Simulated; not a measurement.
# Pd4Sb8, r2SCAN: a self-consistent calculation at fixed positions

Program: an electronic-structure code (development build), plane waves with its own PAW datasets. The cell is a known structure type with other elements put in, then strained and with its atoms displaced. It was generated, and needn't be a real material.

## Input

Lengths are in Å, energies in eV and positions fractional. Keys for the starting density, mixing and convergence are left out.

```yaml
crystal:
  lattice:
    - [6.384078, 0.155099, -0.072466]
    - [0.155099, 6.689513, -0.047881]
    - [-0.072466, -0.047881, 6.6947]
  atoms:
    - { symbol: Pd, position: [0.995369, 0.999072, 0.001986] }
    - { symbol: Pd, position: [0.509732, 0.007412, 0.498919] }
    - { symbol: Pd, position: [0.504125, 0.502362, 0.990426] }
    - { symbol: Pd, position: [0.009336, 0.487283, 0.494678] }
    - { symbol: Sb, position: [0.38375, 0.385671, 0.391498] }
    - { symbol: Sb, position: [0.110269, 0.613938, 0.879638] }
    - { symbol: Sb, position: [0.881226, 0.112026, 0.615391] }
    - { symbol: Sb, position: [0.614643, 0.888136, 0.116956] }
    - { symbol: Sb, position: [0.602682, 0.614004, 0.611469] }
    - { symbol: Sb, position: [0.882628, 0.38329, 0.115178] }
    - { symbol: Sb, position: [0.103638, 0.886327, 0.385706] }
    - { symbol: Sb, position: [0.379446, 0.111668, 0.883091] }
kpoints:
  mp_grid: { grid: [3, 3, 3], shift: [0.0, 0.0, 0.0] }
magnetization:
  spin_polarized: false
scf:
  occupations: { method: tetrahedron }
  lower_state_search: "off"
hamiltonian:
  pseudopotentials: { kind: paw }
  xc: r2scan
basis:
  ecutwfc: 500
```

## Result

- Free energy: -79938.3866 eV per cell, -6661.5322 eV per atom (its zero depends on the PAW datasets)
- Valence electrons: 192
- k-points at the start of the run: 14
- Spin: not polarised

Electrons near each atom are the smooth valence density's integral over a sphere (radii in Å: Pd 1.40, Sb 1.40). The spheres may overlap, only waves up to 11 Å⁻¹ are summed, and the values aren't ionic charges.

| Atom | Electrons |
|---|---|
| Pd 1 | 17.37 |
| Pd 2 | 17.38 |
| Pd 3 | 17.34 |
| Pd 4 | 17.36 |
| Sb 5 | 13.21 |
| Sb 6 | 13.12 |
| Sb 7 | 13.20 |
| Sb 8 | 13.16 |
| Sb 9 | 13.17 |
| Sb 10 | 13.14 |
| Sb 11 | 13.16 |
| Sb 12 | 13.15 |

Long-wave Fourier components of the smooth valence density, as its integral over the cell times exp(-iG·r), in electrons:

| h k l | d, Å | Re | Im |
|---|---|---|---|
| 0 0 1 | 6.693 | -1.09 | 0.69 |
| 0 1 0 | 6.683 | 0.54 | -1.81 |
| 1 0 0 | 6.378 | 0.22 | 1.11 |
| 0 1 -1 | 4.761 | 0.67 | 2.97 |
| 1 1 0 | 4.727 | 0.85 | 2.07 |
| 0 1 1 | 4.698 | 0.45 | 0.90 |
| 1 0 -1 | 4.668 | -0.75 | 2.87 |
| 1 0 1 | 4.568 | 2.14 | -0.71 |
| 1 -1 0 | 4.509 | 0.88 | 3.18 |
| 1 1 -1 | 3.909 | 18.7 | -4.38 |
| 1 1 1 | 3.815 | 18.2 | -1.52 |
| 1 -1 -1 | 3.750 | 17.9 | -3.63 |
| 1 -1 1 | 3.729 | 18.0 | -2.11 |
| 0 0 2 | 3.346 | 60.1 | 2.20 |

This state isn't known to be the ground state.
